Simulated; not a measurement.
# Rh2DySi2, PBE +U: a self-consistent calculation at fixed positions

Program: an electronic-structure code (development build), plane waves with its own PAW datasets. The cell is a known structure type with other elements put in, at an estimated volume. It was generated, and needn't be a real material.

## Input

Lengths are in Å, energies in eV and positions fractional. Keys for the starting density, mixing and convergence are left out.

```yaml
crystal:
  lattice:
    - [0.0, 4.10256939, 0.0]
    - [4.10256939, 0.0, 0.0]
    - [2.05128419, 2.05128419, -5.06154432]
  atoms:
    - { symbol: Rh, position: [0.75, 0.25, 0.5] }
    - { symbol: Rh, position: [0.25, 0.75, 0.5] }
    - { symbol: Dy, position: [0.0, 0.0, 0.0] }
    - { symbol: Si, position: [0.362, 0.362, 0.276] }
    - { symbol: Si, position: [0.638, 0.638, 0.724] }
kpoints:
  mp_grid: { grid: [5, 5, 4], shift: [0.5, 0.5, 0.5] }
magnetization:
  spin_polarized: true
scf:
  occupations: { method: fermi_dirac }
hamiltonian:
  pseudopotentials: { kind: paw }
  xc: pbe
  hubbard:
    projectors: all-electron-ortho-atomic
    sites:
      - { species: Dy, l: f, u_eff: 7.08 }
      - { species: Rh, l: d, u_eff: 1.9 }
basis:
  ecutwfc: 420
```

## Result

- Free energy: -24684.7821 eV per cell, -4936.9564 eV per atom (its zero depends on the PAW datasets)
- Energy extrapolated to zero smearing: -24684.7345 eV per cell
- Valence electrons: 62
- k-points at the start of the run: 30
- Spin: collinear
- Total spin moment of the cell: about 5.2 μB

Electrons near each atom are the smooth valence density's integral over a sphere (radii in Å: Rh 1.40, Dy 1.40, Si 1.40). The spheres may overlap, only waves up to 11 Å⁻¹ are summed, and the values aren't ionic charges. The spin moments are the program's own, from other spheres that don't overlap.

| Atom | Electrons | Spin moment, μB |
|---|---|---|
| Rh 1 | 16.70 | 0.03 |
| Rh 2 | 16.70 | 0.03 |
| Dy 3 | 17.61 | 5.09 |
| Si 4 | 3.88 | -0.01 |
| Si 5 | 3.88 | -0.01 |

Long-wave Fourier components of the smooth valence density, as its integral over the cell times exp(-iG·r), in electrons:

| h k l | d, Å | Re | Im |
|---|---|---|---|
| 0 0 1 | 5.061 | -13.1 | 0.00 |
| 0 1 0 | 3.802 | 12.1 | 0.00 |
| 0 1 1 | 3.802 | 12.1 | 0.00 |
| 1 0 0 | 3.802 | 12.1 | 0.00 |
| 1 0 1 | 3.802 | 12.1 | 0.00 |
| 1 1 1 | 2.901 | -6.91 | 0.00 |
| 1 -1 0 | 2.901 | -6.88 | 0.00 |
| 0 1 2 | 2.606 | 12.2 | 0.00 |
| 0 1 -1 | 2.606 | 12.2 | 0.00 |
| 1 0 2 | 2.606 | 12.2 | 0.00 |
| 1 0 -1 | 2.606 | 12.2 | 0.00 |
| 0 0 2 | 2.531 | 27.8 | 0.00 |
| 1 1 0 | 2.517 | 28.7 | 0.00 |
| 1 1 2 | 2.517 | 28.7 | 0.00 |

This state isn't known to be the ground state. An open f shell has many self-consistent states, and a run often ends in a higher one.
